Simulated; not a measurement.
# N2CaC, a composed functional: a self-consistent calculation at fixed positions

Program: an electronic-structure code (development build), plane waves with its own PAW datasets. The cell is a known structure type with other elements put in, at an estimated volume, with no exact symmetry. It was generated, and needn't be a real material.

## Input

Lengths are in Å, energies in eV and positions fractional. Keys for the starting density, mixing and convergence are left out.

```yaml
crystal:
  lattice:
    - [1.31996877, -3.72878502, 0.00033109]
    - [-0.06057073, 2.08860665, -3.23459961]
    - [4.06199427, 3.62647735, 0.0401708]
  atoms:
    - { symbol: "N", position: [0.433982, 0.58223, 0.27161] }
    - { symbol: "N", position: [0.583779, 0.425767, 0.73281] }
    - { symbol: Ca, position: [0.987736, 0.98886, 0.006268] }
    - { symbol: C, position: [0.492306, 0.493111, 0.494288] }
kpoints:
  mp_grid: { grid: [6, 6, 4], shift: [0.0, 0.5, 0.0] }
magnetization:
  spin_polarized: false
scf:
  occupations: { method: fermi_dirac }
  lower_state_search: "off"
hamiltonian:
  pseudopotentials: { kind: paw }
  xc: { exchange: { rpbe: 0.22, b88: 0.78 }, correlation: lyp }
basis:
  ecutwfc: 420
```

## Result

- Free energy: -2848.4055 eV per cell, -712.1014 eV per atom (its zero depends on the PAW datasets)
- Energy extrapolated to zero smearing: -2848.4055 eV per cell
- Valence electrons: 24
- k-points at the start of the run: 72
- Spin: not polarised

Electrons near each atom are the smooth valence density's integral over a sphere (radii in Å: N 1.02, Ca 1.40, C 1.06). The spheres may overlap, only waves up to 11 Å⁻¹ are summed, and the values aren't ionic charges.

| Atom | Electrons |
|---|---|
| N 1 | 5.63 |
| N 2 | 5.45 |
| Ca 3 | 8.36 |
| C 4 | 5.91 |

Long-wave Fourier components of the smooth valence density, as the integral over the cell of the density times exp(-iG·r), in electrons:

| h k l | d, Å | Re | Im |
|---|---|---|---|
| 0 0 1 | 4.951 | 3.51 | -0.34 |
| 1 -1 -1 | 3.310 | -3.09 | 0.48 |
| 1 0 0 | 3.279 | -3.12 | 0.72 |
| 0 1 0 | 3.240 | -3.02 | 0.50 |
| 1 0 -1 | 3.117 | 12.1 | 0.51 |
| 1 -1 0 | 3.092 | 12.1 | -0.06 |
| 0 1 1 | 2.977 | 11.7 | 0.19 |
| 0 1 -1 | 2.506 | 4.32 | 0.53 |
| 1 -1 -2 | 2.503 | 4.33 | 0.28 |
| 0 0 2 | 2.476 | 0.65 | -0.08 |
| 1 0 1 | 2.464 | 4.37 | 0.48 |
| 1 0 -2 | 2.268 | 6.75 | 0.64 |
| 1 -1 1 | 2.239 | 6.63 | -0.42 |
| 0 1 2 | 2.172 | 6.35 | -0.44 |

This state isn't known to be the ground state.
